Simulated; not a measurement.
# I2CH2, PBE with spin-orbit coupling: a self-consistent calculation at fixed positions

Program: an electronic-structure code (development build), plane waves with its own PAW datasets. The cell is strained, with displaced atoms. It was generated, and needn't be a real material.

## Input

Lengths are in Å, energies in eV and positions fractional. Keys for the starting density, mixing and convergence are left out.

```yaml
crystal:
  lattice:
    - [-3.751882, -0.018131, 2.418064]
    - [3.722519, -0.03477, 2.372675]
    - [-0.029428, 6.567222, 2.32289]
  atoms:
    - { symbol: I, position: [0.102072, 0.108844, 0.267662] }
    - { symbol: I, position: [0.379982, 0.368164, 0.731087] }
    - { symbol: C, position: [0.994417, 0.991283, 0.003552] }
    - { symbol: H, position: [0.769299, 0.993628, 0.003836] }
    - { symbol: H, position: [0.976173, 0.7621, 0.005687] }
kpoints:
  mp_grid: { grid: [5, 5, 3], shift: [0.5, 0.0, 0.5] }
magnetization:
  noncollinear: true
  spin_orbit: true
scf:
  occupations: { method: fermi_dirac }
hamiltonian:
  pseudopotentials: { kind: paw_fr }
  xc: pbe
basis:
  ecutwfc: 420
```

## Result

- Free energy: -15313.7268 eV per cell, -3062.7454 eV per atom (its zero depends on the PAW datasets)
- Energy extrapolated to zero smearing: -15313.7268 eV per cell
- Valence electrons: 40
- k-points at the start of the run: 38
- Spin: spinor wavefunctions, with every site's spin moment under 0.01 μB

Electrons near each atom are the smooth valence density's integral over a sphere (radii in Å: I 1.40, C 1.06, H 0.66). The spheres may overlap, only waves up to 11 Å⁻¹ are summed, and the values aren't ionic charges.

| Atom | Electrons |
|---|---|
| I 1 | 15.17 |
| I 2 | 15.10 |
| C 3 | 4.41 |
| H 4 | 0.98 |
| H 5 | 1.03 |

Long-wave Fourier components of the smooth valence density, as its integral over the cell times exp(-iG·r), in electrons:

| h k l | d, Å | Re | Im |
|---|---|---|---|
| 0 0 1 | 6.592 | 1.85 | -0.14 |
| 1 0 0 | 3.894 | 4.55 | -14.7 |
| 0 1 0 | 3.859 | 4.84 | -15.6 |
| 1 0 1 | 3.859 | 4.68 | -15.7 |
| 0 1 1 | 3.814 | 4.80 | -14.6 |
| 1 -1 0 | 3.737 | 26.6 | -0.42 |
| 0 0 2 | 3.296 | -17.5 | -0.34 |
| 1 -1 1 | 3.257 | 1.70 | -0.10 |
| 1 -1 -1 | 3.244 | -0.77 | 0.11 |
| 1 0 -1 | 3.005 | 2.10 | 17.8 |
| 0 1 -1 | 2.994 | 1.82 | 17.0 |
| 1 0 2 | 2.957 | 1.95 | 16.6 |
| 0 1 2 | 2.932 | 1.63 | 17.2 |
| 1 -1 2 | 2.478 | -14.4 | 0.00 |

This state isn't known to be the ground state.
